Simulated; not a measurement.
# F6MnRb2K, r2SCAN: a self-consistent calculation at fixed positions

Program: an electronic-structure code (development build), plane waves with its own PAW datasets. The cell is a known structure type with other elements put in, then strained and with its atoms displaced. It was generated, and needn't be a real material.

## Input

Lengths are in Å, energies in eV and positions fractional. Keys for the starting density, mixing and convergence are left out.

```yaml
crystal:
  lattice:
    - [-0.075885, 5.730361, 0.097318]
    - [5.853918, -0.075885, 0.122423]
    - [2.799399, 2.755998, -4.250567]
  atoms:
    - { symbol: F, position: [0.231435, 0.219828, 0.56365] }
    - { symbol: F, position: [0.811175, 0.813342, 0.418975] }
    - { symbol: Mn, position: [0.018911, 0.968775, 0.019448] }
    - { symbol: Rb, position: [0.786484, 0.277031, 0.483619] }
    - { symbol: Rb, position: [0.215073, 0.720341, 0.520172] }
    - { symbol: F, position: [0.203252, 0.209884, 0.007963] }
    - { symbol: F, position: [0.216898, 0.809976, 0.02845] }
    - { symbol: F, position: [0.815401, 0.816862, 0.944925] }
    - { symbol: F, position: [0.795899, 0.216998, 0.015106] }
    - { symbol: K, position: [0.522519, 0.514092, 0.971539] }
kpoints:
  mp_grid: { grid: [4, 4, 4], shift: [0.0, 0.0, 0.0] }
magnetization:
  spin_polarized: false
scf:
  occupations: { method: fermi_dirac }
  lower_state_search: "off"
hamiltonian:
  pseudopotentials: { kind: paw }
  xc: r2scan
basis:
  ecutwfc: 500
```

## Result

- Free energy: -16867.5113 eV per cell, -1686.7511 eV per atom (its zero depends on the PAW datasets)
- Energy extrapolated to zero smearing: -16867.3584 eV per cell
- Valence electrons: 84
- k-points at the start of the run: 36
- Spin: not polarised

Electrons near each atom are the smooth valence density's integral over a sphere (radii in Å: F 0.96, Mn 1.40, Rb 1.40, K 1.40). The spheres may overlap, only waves up to 11 Å⁻¹ are summed, and the values aren't ionic charges.

| Atom | Electrons |
|---|---|
| F 1 | 6.75 |
| F 2 | 6.84 |
| Mn 3 | 18.50 |
| Rb 4 | 7.48 |
| Rb 5 | 7.50 |
| F 6 | 6.86 |
| F 7 | 7.10 |
| F 8 | 6.83 |
| F 9 | 6.77 |
| K 10 | 8.01 |

Long-wave Fourier components of the smooth valence density, as its integral over the cell times exp(-iG·r), in electrons:

| h k l | d, Å | Re | Im |
|---|---|---|---|
| 0 1 0 | 4.953 | 14.9 | 1.79 |
| 1 0 0 | 4.862 | 19.3 | -1.26 |
| 0 1 1 | 4.764 | 14.4 | -0.71 |
| 1 0 1 | 4.712 | 11.1 | -3.49 |
| 0 0 1 | 4.356 | 20.0 | -0.68 |
| 1 -1 0 | 4.149 | 20.7 | -4.39 |
| 1 1 1 | 4.037 | 20.5 | -6.27 |
| 1 1 0 | 3.043 | 16.3 | 1.77 |
| 1 -1 1 | 3.012 | 14.0 | -1.35 |
| 1 -1 -1 | 2.996 | 14.7 | -5.25 |
| 0 2 1 | 2.924 | 15.1 | 3.94 |
| 1 1 2 | 2.885 | 12.1 | -5.65 |
| 2 0 1 | 2.863 | 13.3 | -4.66 |
| 0 1 -1 | 2.646 | 7.39 | 4.23 |

This state isn't known to be the ground state.
